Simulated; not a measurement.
# Sr2C2O6, r2SCAN: a self-consistent calculation at fixed positions

Program: an electronic-structure code (development build), plane waves with its own PAW datasets. The cell is a known structure type with other elements put in, then strained and with its atoms displaced. It was generated, and needn't be a real material.

## Input

Lengths are in Å, energies in eV and positions fractional. Keys for the starting density, mixing and convergence are left out.

```yaml
crystal:
  lattice:
    - [5.467905, 0.045339, -0.041287]
    - [-2.694688, 4.637381, 0.076431]
    - [-2.76599, 1.601089, 5.99872]
  atoms:
    - { symbol: Sr, position: [0.007458, 0.009359, 0.004143] }
    - { symbol: Sr, position: [0.520847, 0.501496, 0.505508] }
    - { symbol: C, position: [0.240427, 0.758531, 0.754301] }
    - { symbol: C, position: [0.748156, 0.262819, 0.239297] }
    - { symbol: O, position: [0.507941, 0.74195, 0.75119] }
    - { symbol: O, position: [0.25293, 0.020462, 0.763415] }
    - { symbol: O, position: [0.9641, 0.478728, 0.744004] }
    - { symbol: O, position: [0.50667, 0.237345, 0.267351] }
    - { symbol: O, position: [0.768388, 0.987904, 0.254664] }
    - { symbol: O, position: [0.003512, 0.503485, 0.262843] }
kpoints:
  mp_grid: { grid: [4, 4, 3], shift: [0.5, 0.0, 0.5] }
magnetization:
  spin_polarized: false
scf:
  occupations: { method: gaussian, width: 0.0799 }
  lower_state_search: "off"
hamiltonian:
  pseudopotentials: { kind: paw }
  xc: r2scan
basis:
  ecutwfc: 500
```

## Result

- Free energy: -11029.8160 eV per cell, -1102.9816 eV per atom (its zero depends on the PAW datasets)
- Energy extrapolated to zero smearing: -11029.8160 eV per cell
- Valence electrons: 64
- k-points at the start of the run: 24
- Spin: not polarised

Electrons near each atom are the smooth valence density's integral over a sphere (radii in Å: Sr 1.40, C 1.06, O 0.95). The spheres may overlap, only waves up to 11 Å⁻¹ are summed, and the values aren't ionic charges.

| Atom | Electrons |
|---|---|
| Sr 1 | 8.04 |
| Sr 2 | 8.06 |
| C 3 | 4.23 |
| C 4 | 4.86 |
| O 5 | 5.66 |
| O 6 | 5.79 |
| O 7 | 5.71 |
| O 8 | 5.87 |
| O 9 | 5.73 |
| O 10 | 5.85 |

Long-wave Fourier components of the smooth valence density, as the integral over the cell of the density times exp(-iG·r), in electrons:

| h k l | d, Å | Re | Im |
|---|---|---|---|
| 0 0 1 | 5.958 | -0.65 | 0.05 |
| 1 0 0 | 4.590 | 0.60 | 2.19 |
| 1 -1 -1 | 4.556 | -0.01 | 0.10 |
| 0 1 0 | 4.482 | 0.06 | -1.17 |
| 1 0 -1 | 4.197 | -1.85 | -0.61 |
| 0 1 1 | 4.172 | -0.29 | -0.77 |
| 1 -1 0 | 4.104 | -1.67 | -1.65 |
| 1 -1 -2 | 3.273 | 21.1 | 0.99 |
| 1 0 1 | 3.253 | 22.4 | -2.32 |
| 0 1 -1 | 3.187 | 22.5 | 0.76 |
| 0 0 2 | 2.979 | -21.2 | 1.70 |
| 0 1 2 | 2.869 | 0.49 | 1.17 |
| 1 0 -2 | 2.858 | -1.30 | -0.41 |
| 1 -1 1 | 2.807 | 0.85 | 1.23 |

This state isn't known to be the ground state.
